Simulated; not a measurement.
# As2Cs2H4O8, r2SCAN: a self-consistent calculation at fixed positions

Program: an electronic-structure code (development build), plane waves with its own PAW datasets. The cell matches entry 1530078 of the Crystallography Open Database, at 1.044 times its volume per atom.

## Input

Lengths are in Å, energies in eV and positions fractional. Keys for the starting density, mixing and convergence are left out.

```yaml
crystal:
  lattice:
    - [0.0, 5.631822, 3.991933]
    - [0.0, -5.631822, 3.991933]
    - [5.84131, 0.0, -3.991933]
  atoms:
    - { symbol: As, position: [0.0, 0.0, 0.0] }
    - { symbol: As, position: [0.75, 0.25, 0.5] }
    - { symbol: Cs, position: [0.4877, 0.4877, 0.0] }
    - { symbol: Cs, position: [0.2377, 0.7377, 0.5] }
    - { symbol: H, position: [0.0057, 0.6463, 0.9194] }
    - { symbol: H, position: [0.7269, 0.0863, 0.0806] }
    - { symbol: H, position: [0.8363, 0.9769, 0.5806] }
    - { symbol: H, position: [0.3963, 0.2557, 0.4194] }
    - { symbol: O, position: [0.2167, 0.2729, 0.2388] }
    - { symbol: O, position: [0.0341, 0.9779, 0.7612] }
    - { symbol: O, position: [0.7279, 0.2841, 0.2612] }
    - { symbol: O, position: [0.0229, 0.4667, 0.7388] }
    - { symbol: O, position: [0.0244, 0.7852, 0.0554] }
    - { symbol: O, position: [0.7298, 0.969, 0.9446] }
    - { symbol: O, position: [0.719, 0.9798, 0.4446] }
    - { symbol: O, position: [0.5352, 0.2744, 0.5554] }
kpoints:
  mp_grid: { grid: [3, 3, 3], shift: [0.0, 0.0, 0.5] }
magnetization:
  spin_polarized: false
scf:
  occupations: { method: fermi_dirac, width: 0.023 }
  lower_state_search: "off"
hamiltonian:
  pseudopotentials: { kind: paw }
  xc: r2scan
basis:
  ecutwfc: 500
```

## Result

- Free energy: -25715.5349 eV per cell, -1607.2209 eV per atom (its zero depends on the PAW datasets)
- Energy extrapolated to zero smearing: -25715.5349 eV per cell
- Valence electrons: 100
- k-points at the start of the run: 8
- Spin: not polarised

Electrons near each atom are the smooth valence density's integral over a sphere (radii in Å: As 1.40, Cs 1.40, H 0.66, O 0.95). The spheres may overlap, only waves up to 11 Å⁻¹ are summed, and the values aren't ionic charges.

| Atom | Electrons |
|---|---|
| As 1 | 16.35 |
| As 2 | 16.35 |
| Cs 3 | 6.68 |
| Cs 4 | 6.68 |
| H 5 | 0.88 |
| H 6 | 0.88 |
| H 7 | 0.88 |
| H 8 | 0.88 |
| O 9 | 5.72 |
| O 10 | 5.72 |
| O 11 | 5.72 |
| O 12 | 5.72 |
| O 13 | 5.93 |
| O 14 | 5.93 |
| O 15 | 5.93 |
| O 16 | 5.93 |

Long-wave Fourier components of the smooth valence density, as its integral over the cell times exp(-iG·r), in electrons:

| h k l | d, Å | Re | Im |
|---|---|---|---|
| 0 1 0 | 5.689 | 16.4 | -17.3 |
| 0 1 -1 | 5.689 | 17.3 | 16.4 |
| 1 0 0 | 5.689 | 17.3 | 16.4 |
| 1 0 -1 | 5.689 | 16.4 | -17.3 |
| 1 -1 1 | 4.054 | 33.7 | 0.00 |
| 1 -1 -1 | 4.054 | 33.7 | 0.00 |
| 0 1 1 | 3.342 | 2.28 | 17.3 |
| 0 1 -2 | 3.342 | 17.3 | -2.28 |
| 1 0 1 | 3.342 | 17.3 | -2.28 |
| 1 0 -2 | 3.342 | 2.28 | 17.3 |
| 1 1 0 | 3.296 | 27.7 | 19.5 |
| 1 1 -2 | 3.296 | 27.7 | 19.5 |
| 1 -2 0 | 3.262 | 17.3 | -1.27 |
| 1 -2 1 | 3.262 | 1.27 | 17.3 |

This state isn't known to be the ground state.
